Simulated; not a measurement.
# Sn2Ru2Sc, r2SCAN +U: a self-consistent calculation at fixed positions

Program: an electronic-structure code (development build), plane waves with its own PAW datasets. The cell is a known structure type with other elements put in, at an estimated volume. It was generated, and needn't be a real material.

## Input

Lengths are in Å, energies in eV and positions fractional. Keys for the starting density, mixing and convergence are left out.

```yaml
crystal:
  lattice:
    - [0.0, 4.386109, 0.0]
    - [4.386109, 0.0, 0.0]
    - [2.193054, 2.193054, -5.094168]
  atoms:
    - { symbol: Sn, position: [0.375, 0.375, 0.25] }
    - { symbol: Sn, position: [0.625, 0.625, 0.75] }
    - { symbol: Ru, position: [0.75, 0.25, 0.5] }
    - { symbol: Ru, position: [0.25, 0.75, 0.5] }
    - { symbol: Sc, position: [0.0, 0.0, 0.0] }
kpoints:
  mp_grid: { grid: [5, 5, 4], shift: [0.5, 0.5, 0.5] }
magnetization:
  spin_polarized: false
scf:
  occupations: { method: gaussian, width: 0.2612 }
  lower_state_search: "off"
hamiltonian:
  pseudopotentials: { kind: paw }
  xc: r2scan
  hubbard: { projectors: atomic, sites: [{ species: Ru, l: d, u_eff: 0.53 }] }
basis:
  ecutwfc: 500
```

## Result

- Free energy: -25998.8880 eV per cell, -5199.7776 eV per atom (its zero depends on the PAW datasets)
- Energy extrapolated to zero smearing: -25998.8428 eV per cell
- Valence electrons: 71
- k-points at the start of the run: 30
- Spin: not polarised

Electrons near each atom are the smooth valence density's integral over a sphere (radii in Å: Sn 1.40, Ru 1.40, Sc 1.40). The spheres may overlap, only waves up to 11 Å⁻¹ are summed, and the values aren't ionic charges.

| Atom | Electrons |
|---|---|
| Sn 1 | 12.79 |
| Sn 2 | 12.79 |
| Ru 3 | 15.33 |
| Ru 4 | 15.33 |
| Sc 5 | 9.19 |

Eigenvalues of the Hubbard occupation matrices (for one spin):

- Ru 3 4d: 0.76 0.85 0.86 0.86 0.91
- Ru 4 4d: 0.76 0.85 0.86 0.86 0.91

Long-wave Fourier components of the smooth valence density, as its integral over the cell times exp(-iG·r), in electrons:

| h k l | d, Å | Re | Im |
|---|---|---|---|
| 0 0 1 | 5.094 | -18.2 | 0.00 |
| 0 1 0 | 4.029 | -6.58 | 0.00 |
| 1 0 0 | 4.029 | -6.58 | 0.00 |
| 0 1 1 | 4.029 | -6.58 | 0.00 |
| 1 0 1 | 4.029 | -6.58 | 0.00 |
| 1 1 1 | 3.101 | 3.18 | 0.00 |
| 1 -1 0 | 3.101 | 3.18 | 0.00 |
| 0 1 2 | 2.685 | 16.0 | 0.00 |
| 0 1 -1 | 2.685 | 16.0 | 0.00 |
| 1 0 2 | 2.685 | 16.0 | 0.00 |
| 1 0 -1 | 2.685 | 16.0 | 0.00 |
| 1 1 0 | 2.649 | 22.6 | 0.00 |
| 1 -1 1 | 2.649 | 22.6 | 0.00 |
| 1 -1 -1 | 2.649 | 22.6 | 0.00 |

This state isn't known to be the ground state.
